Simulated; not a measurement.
# Ho2In2BeS, PBE: a self-consistent calculation at fixed positions

Program: an electronic-structure code (development build), plane waves with its own PAW datasets. The cell is a stack of two films. It was generated, and needn't be a real material.

## Input

Lengths are in Å, energies in eV and positions fractional. Keys for the starting density, mixing and convergence are left out.

```yaml
crystal:
  lattice:
    - [5.108256, 0.011768, -0.051886]
    - [0.008106, 3.613065, 0.02696]
    - [-0.081119, 0.061193, 7.833682]
  atoms:
    - { symbol: Ho, position: [0.398554, 0.444826, 0.176162], spin: 4.0 }
    - { symbol: Ho, position: [0.881642, 0.459533, 0.542243], spin: -4.0 }
    - { symbol: In, position: [0.882963, 0.976427, 0.159611] }
    - { symbol: In, position: [0.400988, 0.927564, 0.538472] }
    - { symbol: Be, position: [0.513805, 0.164774, 0.830668] }
    - { symbol: S, position: [0.770355, 0.560696, 0.83299] }
kpoints:
  mp_grid: { grid: [4, 5, 3], shift: [0.0, 0.0, 0.0] }
magnetization:
  spin_polarized: true
scf:
  occupations: { method: fermi_dirac }
hamiltonian:
  pseudopotentials: { kind: paw }
  xc: pbe
basis:
  ecutwfc: 420
```

## Result

- Free energy: -34830.1356 eV per cell, -5805.0226 eV per atom (its zero depends on the PAW datasets)
- Energy extrapolated to zero smearing: -34829.9933 eV per cell
- Valence electrons: 76
- k-points at the start of the run: 31
- Spin: collinear
- Total spin moment of the cell: about -0.1 μB

Electrons near each atom are the smooth valence density's integral over a sphere (radii in Å: Ho 1.40, In 1.40, Be 1.31, S 1.32). The spheres may overlap, only waves up to 11 Å⁻¹ are summed, and the values aren't ionic charges. The spin moments are the program's own, from other spheres that don't overlap.

| Atom | Electrons | Spin moment, μB |
|---|---|---|
| Ho 1 | 18.87 | 3.50 |
| Ho 2 | 19.03 | -3.48 |
| In 3 | 11.49 | -0.01 |
| In 4 | 11.59 | 0.00 |
| Be 5 | 1.91 | 0.00 |
| S 6 | 5.50 | 0.00 |

Long-wave Fourier components of the smooth valence density, as its integral over the cell times exp(-iG·r), in electrons:

| h k l | d, Å | Re | Im |
|---|---|---|---|
| 0 0 1 | 7.832 | -11.7 | -13.3 |
| 1 0 0 | 5.107 | -2.66 | 6.95 |
| 1 0 -1 | 4.319 | 2.12 | -10.6 |
| 1 0 1 | 4.238 | -14.5 | 2.46 |
| 0 0 2 | 3.916 | 5.96 | -29.2 |
| 0 1 0 | 3.613 | -15.0 | -3.23 |
| 0 1 1 | 3.300 | -0.30 | -0.18 |
| 0 1 -1 | 3.261 | 7.04 | -2.44 |
| 1 0 -2 | 3.139 | 9.15 | 4.01 |
| 1 0 2 | 3.077 | 5.87 | 6.67 |
| 1 1 0 | 2.956 | -0.13 | -2.87 |
| 1 -1 0 | 2.943 | 0.07 | -2.65 |
| 1 -1 -1 | 2.777 | 15.6 | 29.5 |
| 1 1 1 | 2.766 | 34.6 | 9.37 |

This state isn't known to be the ground state. An open f shell has many self-consistent states, and a run often ends in a higher one.
